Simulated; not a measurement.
# ClLuO4As2, a composed functional: a self-consistent calculation at fixed positions

Program: an electronic-structure code (development build), plane waves with its own PAW datasets. The cell is a known structure type with other elements put in, then strained and with its atoms displaced. It was generated, and needn't be a real material.

## Input

Lengths are in Å, energies in eV and positions fractional. Keys for the starting density, mixing and convergence are left out.

```yaml
crystal:
  lattice:
    - [3.597126, -0.003764, -0.015982]
    - [-0.003764, 3.553188, 0.03581]
    - [-0.037021, 0.082949, 8.273566]
  atoms:
    - { symbol: Cl, position: [0.994062, 0.001465, 0.496459] }
    - { symbol: Lu, position: [0.995254, 0.999194, 0.997318] }
    - { symbol: O, position: [0.493683, 0.997116, 0.846749] }
    - { symbol: O, position: [0.993265, 0.496637, 0.849317] }
    - { symbol: O, position: [0.50504, 0.003052, 0.155406] }
    - { symbol: O, position: [0.014948, 0.502632, 0.14781] }
    - { symbol: As, position: [0.498935, 0.501799, 0.711673] }
    - { symbol: As, position: [0.507451, 0.491588, 0.282311] }
kpoints:
  mp_grid: { grid: [3, 3, 1], shift: [0, 0, 0] }
magnetization:
  spin_polarized: false
scf:
  occupations: { method: fermi_dirac, width: 0.0133 }
hamiltonian:
  pseudopotentials: { kind: paw }
  xc: { exchange: pbe, correlation: pbe, exx: { coeff: 0.442 } }
basis:
  ecutwfc: 420
```

## Result

The hybrid ran on the mesh above. Its free energy and density were then corrected to a 5×5×2 mesh, by adding the change that a PBE run showed between the two meshes.

- Free energy: -27796.7609 eV per cell, -3474.5951 eV per atom (its zero depends on the PAW datasets)
- Valence electrons: 86
- k-points at the start of the run: 5
- Spin: not polarised

Electrons near each atom are the smooth valence density's integral over a sphere (radii in Å: Cl 1.28, Lu 1.40, O 0.95, As 1.40). The spheres may overlap, only waves up to 11 Å⁻¹ are summed, and the values aren't ionic charges.

| Atom | Electrons |
|---|---|
| Cl 1 | 6.24 |
| Lu 2 | 23.43 |
| O 3 | 5.79 |
| O 4 | 5.80 |
| O 5 | 5.80 |
| O 6 | 5.80 |
| As 7 | 13.66 |
| As 8 | 13.75 |

Long-wave Fourier components of the smooth valence density, as its integral over the cell times exp(-iG·r), in electrons:

| h k l | d, Å | Re | Im |
|---|---|---|---|
| 0 0 1 | 8.272 | 24.3 | 0.14 |
| 0 0 2 | 4.136 | -2.80 | 0.12 |
| 1 0 0 | 3.597 | 1.72 | 0.86 |
| 0 1 0 | 3.553 | 1.69 | -0.42 |
| 1 0 -1 | 3.309 | 18.9 | -0.27 |
| 0 1 1 | 3.288 | 18.0 | 0.41 |
| 1 0 1 | 3.288 | 19.5 | 0.54 |
| 0 1 -1 | 3.241 | 19.2 | -0.02 |
| 0 0 3 | 2.757 | 8.34 | 1.22 |
| 1 0 -2 | 2.726 | 36.9 | -0.90 |
| 0 1 2 | 2.722 | 35.6 | 1.80 |
| 1 0 2 | 2.702 | 35.6 | 1.53 |
| 0 1 -2 | 2.669 | 34.5 | -0.95 |
| 1 -1 0 | 2.530 | 19.6 | -0.02 |

This state isn't known to be the ground state.
